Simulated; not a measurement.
# S4TiZr, PBE: a self-consistent calculation at fixed positions

Program: an electronic-structure code (development build), plane waves with its own PAW datasets. The cell is a crystal's, with a point defect. It was generated, and needn't be a real material.

## Input

Lengths are in Å, energies in eV and positions fractional. Keys for the starting density, mixing and convergence are left out.

```yaml
crystal:
  lattice:
    - [5.832659, -0.010756, -0.004305]
    - [-0.006469, 3.5634, 0.022234]
    - [-0.004376, 0.037572, 5.859405]
  atoms:
    - { symbol: S, position: [0.238992, 0.986094, 0.326033] }
    - { symbol: Ti, position: [0.735128, 0.002965, 0.686943] }
    - { symbol: S, position: [0.034839, 0.985018, 0.99826] }
    - { symbol: S, position: [0.242242, 0.475962, 0.82483] }
    - { symbol: S, position: [0.760869, 0.525328, 0.179041] }
    - { symbol: Zr, position: [0.985743, 0.491289, 0.498113] }
kpoints:
  mp_grid: { grid: [3, 5, 3], shift: [0.5, 0.5, 0.0] }
magnetization:
  spin_polarized: false
scf:
  occupations: { method: fermi_dirac }
  lower_state_search: "off"
hamiltonian:
  pseudopotentials: { kind: paw }
  xc: pbe
basis:
  ecutwfc: 420
```

## Result

- Free energy: -10289.6538 eV per cell, -1714.9423 eV per atom (its zero depends on the PAW datasets)
- Energy extrapolated to zero smearing: -10289.5366 eV per cell
- Valence electrons: 48
- k-points at the start of the run: 23
- Spin: not polarised

Electrons near each atom are the smooth valence density's integral over a sphere (radii in Å: S 1.32, Ti 1.40, Zr 1.40). The spheres may overlap, only waves up to 11 Å⁻¹ are summed, and the values aren't ionic charges.

| Atom | Electrons |
|---|---|
| S 1 | 5.37 |
| Ti 2 | 10.81 |
| S 3 | 5.35 |
| S 4 | 5.32 |
| S 5 | 5.32 |
| Zr 6 | 10.60 |

Long-wave Fourier components of the smooth valence density, as its integral over the cell times exp(-iG·r), in electrons:

| h k l | d, Å | Re | Im |
|---|---|---|---|
| 0 0 1 | 5.859 | -6.90 | 4.98 |
| 1 0 0 | 5.833 | 14.3 | 5.21 |
| 1 0 -1 | 4.137 | 0.63 | -2.24 |
| 1 0 1 | 4.131 | -8.69 | -4.26 |
| 0 1 0 | 3.563 | 0.91 | 0.08 |
| 0 1 1 | 3.062 | 3.35 | 5.08 |
| 1 -1 0 | 3.046 | -3.79 | 3.60 |
| 1 1 0 | 3.036 | -4.52 | 3.50 |
| 0 1 -1 | 3.027 | 1.15 | -4.06 |
| 0 0 2 | 2.929 | -1.39 | -2.77 |
| 2 0 0 | 2.916 | -6.45 | -1.32 |
| 1 -1 -1 | 2.715 | 19.5 | -1.51 |
| 1 1 1 | 2.707 | -4.90 | -1.53 |
| 1 -1 1 | 2.690 | -4.13 | -2.36 |

This state isn't known to be the ground state.
